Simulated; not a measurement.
# CdNi3N, B3LYP: a self-consistent calculation at fixed positions

Program: an electronic-structure code (development build), plane waves with its own PAW datasets. The cell is a known structure type with other elements put in, at an estimated volume. It was generated, and needn't be a real material.

## Input

Lengths are in Å, energies in eV and positions fractional. Keys for the starting density, mixing and convergence are left out.

```yaml
crystal:
  lattice:
    - [3.842205, 0.0, 0.0]
    - [0.0, 3.842205, 0.0]
    - [0.0, 0.0, 3.842205]
  atoms:
    - { symbol: Cd, position: [0.0, 0.0, 0.0] }
    - { symbol: Ni, position: [0.0, 0.5, 0.5], spin: 2.0 }
    - { symbol: Ni, position: [0.5, 0.0, 0.5], spin: 2.0 }
    - { symbol: Ni, position: [0.5, 0.5, 0.0], spin: 2.0 }
    - { symbol: "N", position: [0.5, 0.5, 0.5] }
kpoints:
  mp_grid: { grid: [5, 5, 5], shift: [0, 0, 0] }
magnetization:
  spin_polarized: true
scf:
  occupations: { method: fermi_dirac }
hamiltonian:
  pseudopotentials: { kind: paw }
  xc: b3lyp
basis:
  ecutwfc: 420
```

## Result

- Free energy: -26190.4871 eV per cell, -5238.0974 eV per atom (its zero depends on the PAW datasets)
- Energy extrapolated to zero smearing: -26190.4748 eV per cell
- Valence electrons: 79
- k-points at the start of the run: 10
- Spin: collinear
- Total spin moment of the cell: about 0.2 μB

Electrons near each atom are the smooth valence density's integral over a sphere (radii in Å: Cd 1.40, Ni 1.38, N 1.02). The spheres may overlap, only waves up to 11 Å⁻¹ are summed, and the values aren't ionic charges. The spin moments are the program's own, from other spheres that don't overlap.

| Atom | Electrons | Spin moment, μB |
|---|---|---|
| Cd 1 | 19.00 | 0.00 |
| Ni 2 | 18.20 | 0.04 |
| Ni 3 | 18.20 | 0.04 |
| Ni 4 | 18.20 | 0.04 |
| N 5 | 5.07 | 0.04 |

Long-wave Fourier components of the smooth valence density, as its integral over the cell times exp(-iG·r), in electrons:

| h k l | d, Å | Re | Im |
|---|---|---|---|
| 0 0 1 | 3.842 | -3.49 | 0.00 |
| 0 1 0 | 3.842 | -3.49 | 0.00 |
| 1 0 0 | 3.842 | -3.49 | 0.00 |
| 0 1 1 | 2.717 | 2.55 | 0.00 |
| 0 1 -1 | 2.717 | 2.55 | 0.00 |
| 1 0 1 | 2.717 | 2.55 | 0.00 |
| 1 0 -1 | 2.717 | 2.55 | 0.00 |
| 1 1 0 | 2.717 | 2.55 | 0.00 |
| 1 -1 0 | 2.717 | 2.55 | 0.00 |
| 1 1 1 | 2.218 | 42.2 | 0.00 |
| 1 1 -1 | 2.218 | 42.2 | 0.00 |
| 1 -1 1 | 2.218 | 42.2 | 0.00 |
| 1 -1 -1 | 2.218 | 42.2 | 0.00 |
| 0 0 2 | 1.921 | 41.3 | 0.00 |

This state isn't known to be the ground state.
